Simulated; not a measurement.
# NaBiCs2Cl6, Hartree-Fock: a self-consistent calculation at fixed positions

Program: an electronic-structure code (development build), plane waves with its own PAW datasets. The cell is strained, with displaced atoms. It was generated, and needn't be a real material.

## Input

Lengths are in Å, energies in eV and positions fractional. Keys for the starting density, mixing and convergence are left out.

```yaml
crystal:
  lattice:
    - [0.000581, 5.458415, 5.46549]
    - [5.44139, 0.020095, 5.445977]
    - [5.445122, 5.442633, 0.016363]
  atoms:
    - { symbol: Na, position: [0.995758, 0.983129, 0.999487] }
    - { symbol: Bi, position: [0.505009, 0.506597, 0.49984] }
    - { symbol: Cs, position: [0.245879, 0.232202, 0.25584] }
    - { symbol: Cs, position: [0.74875, 0.75183, 0.736114] }
    - { symbol: Cl, position: [0.748415, 0.245803, 0.260141] }
    - { symbol: Cl, position: [0.253018, 0.744383, 0.248253] }
    - { symbol: Cl, position: [0.247007, 0.756484, 0.747441] }
    - { symbol: Cl, position: [0.740597, 0.259494, 0.743595] }
    - { symbol: Cl, position: [0.244709, 0.256443, 0.752335] }
    - { symbol: Cl, position: [0.76914, 0.730207, 0.260376] }
kpoints:
  mp_grid: { grid: [2, 2, 2], shift: [0, 0, 0] }
magnetization:
  spin_polarized: false
scf:
  occupations: { method: gaussian, width: 0.1932 }
hamiltonian:
  pseudopotentials: { kind: paw }
  xc: hf
basis:
  ecutwfc: 420
```

## Result

The hybrid ran on the mesh above. Its free energy and density were then corrected to a 3×3×3 mesh, by adding the change that a PBE run showed between the two meshes.

- Free energy: -31355.9854 eV per cell, -3135.5985 eV per atom (its zero depends on the PAW datasets)
- Valence electrons: 84
- k-points at the start of the run: 8
- Spin: not polarised

Electrons near each atom are the smooth valence density's integral over a sphere (radii in Å: Na 1.40, Bi 1.40, Cs 1.40, Cl 1.28). The spheres may overlap, only waves up to 11 Å⁻¹ are summed, and the values aren't ionic charges.

| Atom | Electrons |
|---|---|
| Na 1 | 8.28 |
| Bi 2 | 12.37 |
| Cs 3 | 6.65 |
| Cs 4 | 6.65 |
| Cl 5 | 6.27 |
| Cl 6 | 6.28 |
| Cl 7 | 6.28 |
| Cl 8 | 6.29 |
| Cl 9 | 6.26 |
| Cl 10 | 6.29 |

Long-wave Fourier components of the smooth valence density, as the integral over the cell of the density times exp(-iG·r), in electrons:

| h k l | d, Å | Re | Im |
|---|---|---|---|
| 1 1 1 | 6.300 | -4.28 | 1.84 |
| 1 0 0 | 6.299 | -3.51 | 0.47 |
| 0 0 1 | 6.275 | -5.95 | 0.00 |
| 0 1 0 | 6.269 | -4.55 | 1.34 |
| 1 1 0 | 5.447 | 18.8 | -0.42 |
| 0 1 1 | 5.443 | 18.8 | 0.02 |
| 1 0 1 | 5.440 | 18.8 | -2.24 |
| 2 1 1 | 3.862 | 16.1 | 1.43 |
| 1 0 -1 | 3.852 | 16.1 | -0.60 |
| 1 1 2 | 3.849 | 16.0 | 0.42 |
| 1 2 1 | 3.849 | 15.8 | 2.34 |
| 1 -1 0 | 3.846 | 16.0 | -2.08 |
| 0 1 -1 | 3.837 | 16.1 | 0.31 |
| 2 1 0 | 3.291 | -3.21 | 1.91 |

This state isn't known to be the ground state.
